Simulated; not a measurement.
# Mo2Pt4, PBE: a self-consistent calculation at fixed positions

Program: an electronic-structure code (development build), plane waves with its own PAW datasets. The cell is disordered. It was generated, and needn't be a real material.

## Input

Lengths are in Å, energies in eV and positions fractional. Keys for the starting density, mixing and convergence are left out.

```yaml
crystal:
  lattice:
    - [4.685459, -0.845437, 0.549737]
    - [0.627731, 5.306626, 0.548031]
    - [-1.444117, 0.023334, 3.670824]
  atoms:
    - { symbol: Mo, position: [0.318335, 0.570675, 0.524163] }
    - { symbol: Mo, position: [0.57208, 0.281623, 0.073007] }
    - { symbol: Pt, position: [0.303968, 0.048697, 0.480957] }
    - { symbol: Pt, position: [0.743909, 0.859427, 0.386168] }
    - { symbol: Pt, position: [0.946028, 0.608283, 0.929303] }
    - { symbol: Pt, position: [0.013189, 0.155236, 0.875433] }
kpoints:
  mp_grid: { grid: [4, 4, 5], shift: [0.5, 0.5, 0.0] }
magnetization:
  spin_polarized: false
scf:
  occupations: { method: fermi_dirac }
  lower_state_search: "off"
hamiltonian:
  pseudopotentials: { kind: paw }
  xc: pbe
basis:
  ecutwfc: 420
```

## Result

- Free energy: -60001.5184 eV per cell, -10000.2531 eV per atom (its zero depends on the PAW datasets)
- Energy extrapolated to zero smearing: -60001.4282 eV per cell
- Valence electrons: 100
- k-points at the start of the run: 40
- Spin: not polarised

Electrons near each atom are the smooth valence density's integral over a sphere (radii in Å: Mo 1.40, Pt 1.40). The spheres may overlap, only waves up to 11 Å⁻¹ are summed, and the values aren't ionic charges.

| Atom | Electrons |
|---|---|
| Mo 1 | 12.69 |
| Mo 2 | 12.84 |
| Pt 3 | 17.48 |
| Pt 4 | 17.32 |
| Pt 5 | 17.31 |
| Pt 6 | 17.41 |

Long-wave Fourier components of the smooth valence density, as its integral over the cell times exp(-iG·r), in electrons:

| h k l | d, Å | Re | Im |
|---|---|---|---|
| 0 1 0 | 5.359 | 8.29 | -2.11 |
| 1 0 0 | 4.635 | 8.46 | -0.63 |
| 0 0 1 | 3.813 | -2.57 | 1.95 |
| 1 -1 0 | 3.568 | 7.76 | -4.77 |
| 1 1 0 | 3.447 | -10.5 | 3.69 |
| 1 0 -1 | 3.390 | 11.3 | -0.76 |
| 0 1 1 | 3.179 | -8.95 | -19.8 |
| 0 1 -1 | 3.040 | -18.2 | -7.92 |
| 1 -1 -1 | 2.957 | -4.65 | -9.00 |
| 1 1 -1 | 2.781 | -4.08 | -3.57 |
| 0 2 0 | 2.680 | 2.50 | -17.1 |
| 1 0 1 | 2.639 | 22.0 | 25.8 |
| 1 1 1 | 2.380 | 12.4 | 4.17 |
| 1 -2 0 | 2.356 | 15.0 | 1.53 |

This state isn't known to be the ground state.
